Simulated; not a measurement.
# Sn2Cd2S8Li4, PBE: a self-consistent calculation at fixed positions

Program: an electronic-structure code (development build), plane waves with its own PAW datasets. The cell matches entry 4302974 of the Crystallography Open Database, at 0.981 times its volume per atom.

## Input

Lengths are in Å, energies in eV and positions fractional. Keys for the starting density, mixing and convergence are left out.

```yaml
crystal:
  lattice:
    - [7.904574, 0.0, 0.0]
    - [0.0, 6.923793, 0.0]
    - [0.0, 0.0, 6.447065]
  atoms:
    - { symbol: Sn, position: [0.5, 0.16993, 0.80797] }
    - { symbol: Sn, position: [0.0, 0.83007, 0.30797] }
    - { symbol: Cd, position: [0.5, 0.84284, 0.30459] }
    - { symbol: Cd, position: [0.0, 0.15716, 0.80459] }
    - { symbol: S, position: [0.5, 0.18476, 0.1754] }
    - { symbol: S, position: [0.0, 0.81524, 0.6754] }
    - { symbol: S, position: [0.5, 0.84406, 0.6973] }
    - { symbol: S, position: [0.0, 0.15594, 0.1973] }
    - { symbol: S, position: [0.25928, 0.3368, 0.6806] }
    - { symbol: S, position: [0.24072, 0.6632, 0.1806] }
    - { symbol: S, position: [0.74072, 0.3368, 0.6806] }
    - { symbol: S, position: [0.75928, 0.6632, 0.1806] }
    - { symbol: Li, position: [0.2453, 0.3324, 0.304] }
    - { symbol: Li, position: [0.2547, 0.6676, 0.804] }
    - { symbol: Li, position: [0.7547, 0.3324, 0.304] }
    - { symbol: Li, position: [0.7453, 0.6676, 0.804] }
kpoints:
  mp_grid: { grid: [3, 3, 3], shift: [0.5, 0.0, 0.0] }
magnetization:
  spin_polarized: false
scf:
  occupations: { method: methfessel_paxton, width: 0.0672 }
  lower_state_search: "off"
hamiltonian:
  pseudopotentials: { kind: paw }
  xc: pbe
basis:
  ecutwfc: 420
```

## Result

- Free energy: -36606.3196 eV per cell, -2287.8950 eV per atom (its zero depends on the PAW datasets)
- Energy extrapolated to zero smearing: -36606.3196 eV per cell
- Valence electrons: 128
- k-points at the start of the run: 8
- Spin: not polarised

Electrons near each atom are the smooth valence density's integral over a sphere (radii in Å: Sn 1.40, Cd 1.40, S 1.32, Li 1.40). The spheres may overlap, only waves up to 11 Å⁻¹ are summed, and the values aren't ionic charges.

| Atom | Electrons |
|---|---|
| Sn 1 | 12.46 |
| Sn 2 | 12.46 |
| Cd 3 | 18.78 |
| Cd 4 | 18.78 |
| S 5 | 5.42 |
| S 6 | 5.42 |
| S 7 | 5.42 |
| S 8 | 5.42 |
| S 9 | 5.40 |
| S 10 | 5.40 |
| S 11 | 5.40 |
| S 12 | 5.40 |
| Li 13 | 2.92 |
| Li 14 | 2.92 |
| Li 15 | 2.92 |
| Li 16 | 2.92 |

Long-wave Fourier components of the smooth valence density, as its integral over the cell times exp(-iG·r), in electrons:

| h k l | d, Å | Re | Im |
|---|---|---|---|
| 0 1 0 | 6.924 | 25.9 | 0.00 |
| 1 1 0 | 5.208 | 0.00 | -7.55 |
| 1 -1 0 | 5.208 | 0.00 | 7.55 |
| 1 0 1 | 4.996 | 2.78 | 9.68 |
| 1 0 -1 | 4.996 | 2.78 | -9.68 |
| 0 1 1 | 4.718 | 35.6 | -13.1 |
| 0 1 -1 | 4.718 | -35.6 | -13.1 |
| 1 1 1 | 4.051 | 2.21 | 6.60 |
| 1 1 -1 | 4.051 | 2.21 | -6.60 |
| 1 -1 1 | 4.051 | 2.21 | 6.60 |
| 1 -1 -1 | 4.051 | 2.21 | -6.60 |
| 2 0 0 | 3.952 | 42.0 | 0.00 |
| 0 2 0 | 3.462 | -38.4 | 0.00 |
| 2 1 0 | 3.432 | 41.7 | 0.00 |

This state isn't known to be the ground state.
